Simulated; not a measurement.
# HSb2F12, PBEsol: a self-consistent calculation at fixed positions

Program: an electronic-structure code (development build), plane waves with its own PAW datasets. The cell is a known structure type with other elements put in, at an estimated volume. It was generated, and needn't be a real material.

## Input

Lengths are in Å, energies in eV and positions fractional. Keys for the starting density, mixing and convergence are left out.

```yaml
crystal:
  lattice:
    - [5.060328, 0.0, 0.0]
    - [2.213748, 4.810819, 0.0]
    - [0.145446, 2.232589, 8.204358]
  atoms:
    - { symbol: H, position: [0.5, 0.5, 0.5] }
    - { symbol: Sb, position: [0.73221, 0.01298, 0.234] }
    - { symbol: Sb, position: [0.26779, 0.98702, 0.766] }
    - { symbol: F, position: [0.3479, 0.2279, 0.2258] }
    - { symbol: F, position: [0.6521, 0.7721, 0.7742] }
    - { symbol: F, position: [0.7739, 0.2253, 0.3719] }
    - { symbol: F, position: [0.2261, 0.7747, 0.6281] }
    - { symbol: F, position: [0.6906, 0.773, 0.1338] }
    - { symbol: F, position: [0.3094, 0.227, 0.8662] }
    - { symbol: F, position: [0.7935, 0.2401, 0.0606] }
    - { symbol: F, position: [0.2065, 0.7599, 0.9394] }
    - { symbol: F, position: [0.6922, 0.7728, 0.431] }
    - { symbol: F, position: [0.3078, 0.2272, 0.569] }
    - { symbol: F, position: [0.1209, 0.792, 0.2899] }
    - { symbol: F, position: [0.8791, 0.208, 0.7101] }
kpoints:
  mp_grid: { grid: [4, 4, 3], shift: [0.5, 0.5, 0.5] }
magnetization:
  spin_polarized: false
scf:
  occupations: { method: gaussian, width: 0.0886 }
  lower_state_search: "off"
hamiltonian:
  pseudopotentials: { kind: paw }
  xc: pbesol
basis:
  ecutwfc: 420
```

## Result

- Free energy: -22427.7514 eV per cell, -1495.1834 eV per atom (its zero depends on the PAW datasets)
- Energy extrapolated to zero smearing: -22427.7052 eV per cell
- Valence electrons: 115
- k-points at the start of the run: 24
- Spin: not polarised

Electrons near each atom are the smooth valence density's integral over a sphere (radii in Å: H 0.66, Sb 1.40, F 0.96). The spheres may overlap, only waves up to 11 Å⁻¹ are summed, and the values aren't ionic charges.

| Atom | Electrons |
|---|---|
| H 1 | 0.19 |
| Sb 2 | 15.41 |
| Sb 3 | 15.41 |
| F 4 | 6.75 |
| F 5 | 6.75 |
| F 6 | 6.69 |
| F 7 | 6.69 |
| F 8 | 6.78 |
| F 9 | 6.78 |
| F 10 | 6.78 |
| F 11 | 6.78 |
| F 12 | 6.67 |
| F 13 | 6.67 |
| F 14 | 6.74 |
| F 15 | 6.74 |

Long-wave Fourier components of the smooth valence density, as its integral over the cell times exp(-iG·r), in electrons:

| h k l | d, Å | Re | Im |
|---|---|---|---|
| 0 0 1 | 8.204 | 0.57 | 0.00 |
| 0 1 0 | 4.642 | 33.3 | 0.00 |
| 0 1 1 | 4.590 | -0.40 | 0.00 |
| 1 0 0 | 4.575 | -4.86 | 0.00 |
| 1 1 0 | 4.304 | -0.34 | 0.00 |
| 1 0 -1 | 4.172 | -29.8 | 0.00 |
| 0 0 2 | 4.102 | -27.7 | 0.00 |
| 1 1 1 | 4.075 | 29.3 | 0.00 |
| 1 0 1 | 3.840 | 28.0 | 0.00 |
| 0 1 -1 | 3.650 | 2.11 | 0.00 |
| 1 1 -1 | 3.594 | -26.0 | 0.00 |
| 0 1 2 | 3.575 | -25.3 | 0.00 |
| 1 1 2 | 3.224 | 3.65 | 0.00 |
| 1 0 -2 | 3.213 | -2.61 | 0.00 |

This state isn't known to be the ground state.
